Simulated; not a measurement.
# Sb2Be2Na2, a composed functional: a self-consistent calculation at fixed positions

Program: an electronic-structure code (development build), plane waves with its own PAW datasets. The cell is strained, with displaced atoms. It was generated, and needn't be a real material.

## Input

Lengths are in Å, energies in eV and positions fractional. Keys for the starting density, mixing and convergence are left out.

```yaml
crystal:
  lattice:
    - [4.19542, 0.005516, -0.001293]
    - [-2.092933, 3.614422, 0.003697]
    - [-0.002908, 0.007921, 9.400213]
  atoms:
    - { symbol: Sb, position: [0.317412, 0.655824, 0.248155] }
    - { symbol: Sb, position: [0.664399, 0.331103, 0.752183] }
    - { symbol: Be, position: [0.334348, 0.648557, 0.749863] }
    - { symbol: Be, position: [0.673673, 0.327111, 0.246789] }
    - { symbol: Na, position: [0.020505, 0.01582, 0.002125] }
    - { symbol: Na, position: [0.994403, 0.982013, 0.500392] }
kpoints:
  mp_grid: { grid: [5, 5, 2], shift: [0.5, 0.5, 0.0] }
magnetization:
  spin_polarized: false
scf:
  occupations: { method: fermi_dirac }
  lower_state_search: "off"
hamiltonian:
  pseudopotentials: { kind: paw }
  xc: { exchange: pbe, correlation: lda }
basis:
  ecutwfc: 420
```

## Result

- Free energy: -16274.5525 eV per cell, -2712.4254 eV per atom (its zero depends on the PAW datasets)
- Energy extrapolated to zero smearing: -16274.5523 eV per cell
- Valence electrons: 52
- k-points at the start of the run: 26
- Spin: not polarised

Electrons near each atom are the smooth valence density's integral over a sphere (radii in Å: Sb 1.40, Be 1.31, Na 1.40). The spheres may overlap, only waves up to 11 Å⁻¹ are summed, and the values aren't ionic charges.

| Atom | Electrons |
|---|---|
| Sb 1 | 13.35 |
| Sb 2 | 13.34 |
| Be 3 | 1.83 |
| Be 4 | 1.83 |
| Na 5 | 8.21 |
| Na 6 | 8.20 |

Long-wave Fourier components of the smooth valence density, as the integral over the cell of the density times exp(-iG·r), in electrons:

| h k l | d, Å | Re | Im |
|---|---|---|---|
| 0 0 1 | 9.400 | 0.39 | -0.09 |
| 0 0 2 | 4.700 | -10.9 | -0.25 |
| 1 0 0 | 3.633 | 3.77 | -1.20 |
| 1 -1 0 | 3.625 | 2.75 | -0.86 |
| 0 1 0 | 3.617 | 2.42 | -0.42 |
| 1 0 1 | 3.389 | -16.4 | -2.23 |
| 1 0 -1 | 3.389 | 16.0 | -0.01 |
| 1 -1 -1 | 3.384 | -15.7 | -0.02 |
| 1 -1 1 | 3.381 | 15.5 | 0.63 |
| 0 1 1 | 3.378 | 15.4 | -0.99 |
| 0 1 -1 | 3.374 | -15.6 | -2.04 |
| 0 0 3 | 3.133 | -0.74 | -0.22 |
| 1 0 2 | 2.875 | 21.1 | -0.40 |
| 1 0 -2 | 2.874 | 21.8 | 0.07 |

This state isn't known to be the ground state.
